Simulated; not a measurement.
# Pb2Bi2Cl2O4, a composed functional: a self-consistent calculation at fixed positions

Program: an electronic-structure code (development build), plane waves with its own PAW datasets. The cell is disordered. It was generated, and needn't be a real material.

## Input

Lengths are in Å, energies in eV and positions fractional. Keys for the starting density, mixing and convergence are left out.

```yaml
crystal:
  lattice:
    - [6.309861, -0.643536, 0.785798]
    - [0.222923, 4.804338, 0.471546]
    - [-0.089706, 0.183668, 6.989083]
  atoms:
    - { symbol: Pb, position: [0.361821, 0.760253, 0.987189] }
    - { symbol: Pb, position: [0.506377, 0.538791, 0.588022] }
    - { symbol: Bi, position: [0.636902, 0.064294, 0.259181] }
    - { symbol: Bi, position: [0.034619, 0.258247, 0.918061] }
    - { symbol: Cl, position: [0.105621, 0.438067, 0.456589] }
    - { symbol: Cl, position: [0.715439, 0.042514, 0.687356] }
    - { symbol: O, position: [0.939887, 0.737515, 0.051489] }
    - { symbol: O, position: [0.282807, 0.044212, 0.639894] }
    - { symbol: O, position: [0.993757, 0.7683, 0.744301] }
    - { symbol: O, position: [0.811896, 0.543651, 0.307138] }
kpoints:
  mp_grid: { grid: [3, 4, 3], shift: [0.5, 0.5, 0.5] }
magnetization:
  spin_polarized: false
scf:
  occupations: { method: fermi_dirac, width: 0.026 }
  lower_state_search: "off"
hamiltonian:
  pseudopotentials: { kind: paw }
  xc: { exchange: { slater: 0.24, rpbe: 0.76 }, correlation: pbesol }
basis:
  ecutwfc: 420
```

## Result

- Free energy: -52723.7167 eV per cell, -5272.3717 eV per atom (its zero depends on the PAW datasets)
- Energy extrapolated to zero smearing: -52723.7084 eV per cell
- Valence electrons: 96
- k-points at the start of the run: 18
- Spin: not polarised

Electrons near each atom are the smooth valence density's integral over a sphere (radii in Å: Pb 1.40, Bi 1.40, Cl 1.28, O 0.95). The spheres may overlap, only waves up to 11 Å⁻¹ are summed, and the values aren't ionic charges.

| Atom | Electrons |
|---|---|
| Pb 1 | 11.88 |
| Pb 2 | 11.87 |
| Bi 3 | 12.62 |
| Bi 4 | 12.53 |
| Cl 5 | 6.08 |
| Cl 6 | 6.18 |
| O 7 | 5.32 |
| O 8 | 5.33 |
| O 9 | 5.28 |
| O 10 | 5.33 |

Long-wave Fourier components of the smooth valence density, as its integral over the cell times exp(-iG·r), in electrons:

| h k l | d, Å | Re | Im |
|---|---|---|---|
| 0 0 1 | 6.894 | 3.39 | 7.75 |
| 1 0 0 | 6.344 | 0.03 | 2.36 |
| 1 0 1 | 4.958 | 26.7 | -0.87 |
| 0 1 0 | 4.788 | 0.67 | 4.70 |
| 1 0 -1 | 4.424 | -0.71 | -11.0 |
| 0 1 1 | 4.193 | 6.95 | 6.38 |
| 1 -1 0 | 3.930 | -8.15 | 9.91 |
| 1 1 0 | 3.722 | -1.58 | -2.12 |
| 0 1 -1 | 3.715 | 8.87 | 5.61 |
| 1 1 1 | 3.530 | 8.91 | 3.02 |
| 1 -1 -1 | 3.467 | -6.54 | -5.62 |
| 0 0 2 | 3.447 | 3.19 | -3.07 |
| 1 -1 1 | 3.364 | -9.48 | 18.7 |
| 1 0 2 | 3.184 | 1.76 | -4.84 |

This state isn't known to be the ground state.
